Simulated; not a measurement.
# IRbCl2, PBE: a self-consistent calculation at fixed positions

Program: an electronic-structure code (development build), plane waves with its own PAW datasets. The cell is a known structure type with other elements put in, then strained and with its atoms displaced. It was generated, and needn't be a real material.

## Input

Lengths are in Å, energies in eV and positions fractional. Keys for the starting density, mixing and convergence are left out.

```yaml
crystal:
  lattice:
    - [5.359761, -0.050863, -0.036339]
    - [1.726135, 5.01551, 0.101182]
    - [1.728981, 1.344307, 4.865128]
  atoms:
    - { symbol: I, position: [0.490292, 0.500825, 0.486552] }
    - { symbol: Rb, position: [0.01635, 0.98613, 0.004771] }
    - { symbol: Cl, position: [0.304521, 0.290908, 0.287343] }
    - { symbol: Cl, position: [0.724213, 0.698785, 0.695314] }
kpoints:
  mp_grid: { grid: [4, 4, 4], shift: [0.5, 0.0, 0.5] }
magnetization:
  spin_polarized: false
scf:
  occupations: { method: fermi_dirac }
  lower_state_search: "off"
hamiltonian:
  pseudopotentials: { kind: paw }
  xc: pbe
basis:
  ecutwfc: 420
```

## Result

- Free energy: -12943.2935 eV per cell, -3235.8234 eV per atom (its zero depends on the PAW datasets)
- Energy extrapolated to zero smearing: -12943.2935 eV per cell
- Valence electrons: 40
- k-points at the start of the run: 32
- Spin: not polarised

Electrons near each atom are the smooth valence density's integral over a sphere (radii in Å: I 1.40, Rb 1.40, Cl 1.28). The spheres may overlap, only waves up to 11 Å⁻¹ are summed, and the values aren't ionic charges.

| Atom | Electrons |
|---|---|
| I 1 | 15.09 |
| Rb 2 | 7.43 |
| Cl 3 | 6.26 |
| Cl 4 | 6.21 |

Long-wave Fourier components of the smooth valence density, as its integral over the cell times exp(-iG·r), in electrons:

| h k l | d, Å | Re | Im |
|---|---|---|---|
| 1 0 0 | 4.952 | -9.98 | -1.19 |
| 0 0 1 | 4.845 | -10.3 | -1.46 |
| 0 1 0 | 4.816 | -10.3 | 0.56 |
| 0 1 1 | 4.054 | 9.91 | 0.59 |
| 1 1 1 | 3.969 | 0.30 | -2.03 |
| 1 0 1 | 3.940 | 9.40 | 1.31 |
| 1 1 0 | 3.931 | 9.57 | 1.05 |
| 1 0 -1 | 3.126 | 21.9 | -1.62 |
| 1 -1 0 | 3.115 | 21.8 | -1.04 |
| 0 1 -1 | 3.007 | 21.0 | -0.56 |
| 1 -1 -1 | 2.675 | -7.26 | -0.07 |
| 1 1 2 | 2.604 | 14.6 | 1.86 |
| 2 1 1 | 2.602 | 14.8 | 1.04 |
| 1 2 1 | 2.593 | 14.7 | 1.39 |

This state isn't known to be the ground state.
